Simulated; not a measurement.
# Si3BOs4, a composed functional: a self-consistent calculation at fixed positions

Program: an electronic-structure code (development build), plane waves with its own PAW datasets. The cell is a crystal's, with a point defect. It was generated, and needn't be a real material.

## Input

Lengths are in Å, energies in eV and positions fractional. Keys for the starting density, mixing and convergence are left out.

```yaml
crystal:
  lattice:
    - [4.70522, -0.056911, -0.104429]
    - [-0.056911, 4.595606, 0.000603]
    - [-0.104429, 0.000603, 4.624042]
  atoms:
    - { symbol: Si, position: [0.875546, 0.853489, 0.844461] }
    - { symbol: Si, position: [0.738235, 0.212543, 0.310529] }
    - { symbol: B, position: [0.305921, 0.724666, 0.193167] }
    - { symbol: Si, position: [0.195967, 0.35287, 0.611286] }
    - { symbol: Os, position: [0.138831, 0.185361, 0.155127] }
    - { symbol: Os, position: [0.341834, 0.900657, 0.607782] }
    - { symbol: Os, position: [0.659153, 0.37688, 0.860704] }
    - { symbol: Os, position: [0.831188, 0.68208, 0.354925] }
kpoints:
  mp_grid: { grid: [4, 4, 4], shift: [0.5, 0.0, 0.5] }
magnetization:
  spin_polarized: false
scf:
  occupations: { method: fermi_dirac, width: 0.0784 }
  lower_state_search: "off"
hamiltonian:
  pseudopotentials: { kind: paw }
  xc: { exchange: { b88: 0.49, slater: 0.51 }, correlation: lyp }
basis:
  ecutwfc: 420
```

## Result

- Free energy: -46834.4751 eV per cell, -5854.3094 eV per atom (its zero depends on the PAW datasets)
- Energy extrapolated to zero smearing: -46834.4357 eV per cell
- Valence electrons: 79
- k-points at the start of the run: 32
- Spin: not polarised

Electrons near each atom are the smooth valence density's integral over a sphere (radii in Å: Si 1.40, B 1.15, Os 1.40). The spheres may overlap, only waves up to 11 Å⁻¹ are summed, and the values aren't ionic charges.

| Atom | Electrons |
|---|---|
| Si 1 | 4.20 |
| Si 2 | 5.13 |
| B 3 | 2.80 |
| Si 4 | 4.51 |
| Os 5 | 15.65 |
| Os 6 | 15.38 |
| Os 7 | 15.31 |
| Os 8 | 15.43 |

Long-wave Fourier components of the smooth valence density, as its integral over the cell times exp(-iG·r), in electrons:

| h k l | d, Å | Re | Im |
|---|---|---|---|
| 1 0 0 | 4.701 | 2.15 | 1.23 |
| 0 0 1 | 4.621 | -2.98 | -3.53 |
| 0 1 0 | 4.595 | 1.17 | -1.78 |
| 1 0 -1 | 3.372 | 2.11 | 18.3 |
| 1 -1 0 | 3.327 | 3.63 | -16.8 |
| 0 1 -1 | 3.259 | -6.41 | -16.8 |
| 0 1 1 | 3.257 | -4.00 | -17.4 |
| 1 1 0 | 3.246 | -2.82 | -18.3 |
| 1 0 1 | 3.224 | 0.74 | -12.0 |
| 1 -1 -1 | 2.741 | 1.18 | 15.9 |
| 1 1 -1 | 2.696 | 8.17 | -12.5 |
| 1 -1 1 | 2.661 | 11.1 | -11.3 |
| 1 1 1 | 2.618 | 8.08 | 13.7 |
| 2 0 0 | 2.350 | -11.6 | -0.16 |

This state isn't known to be the ground state.
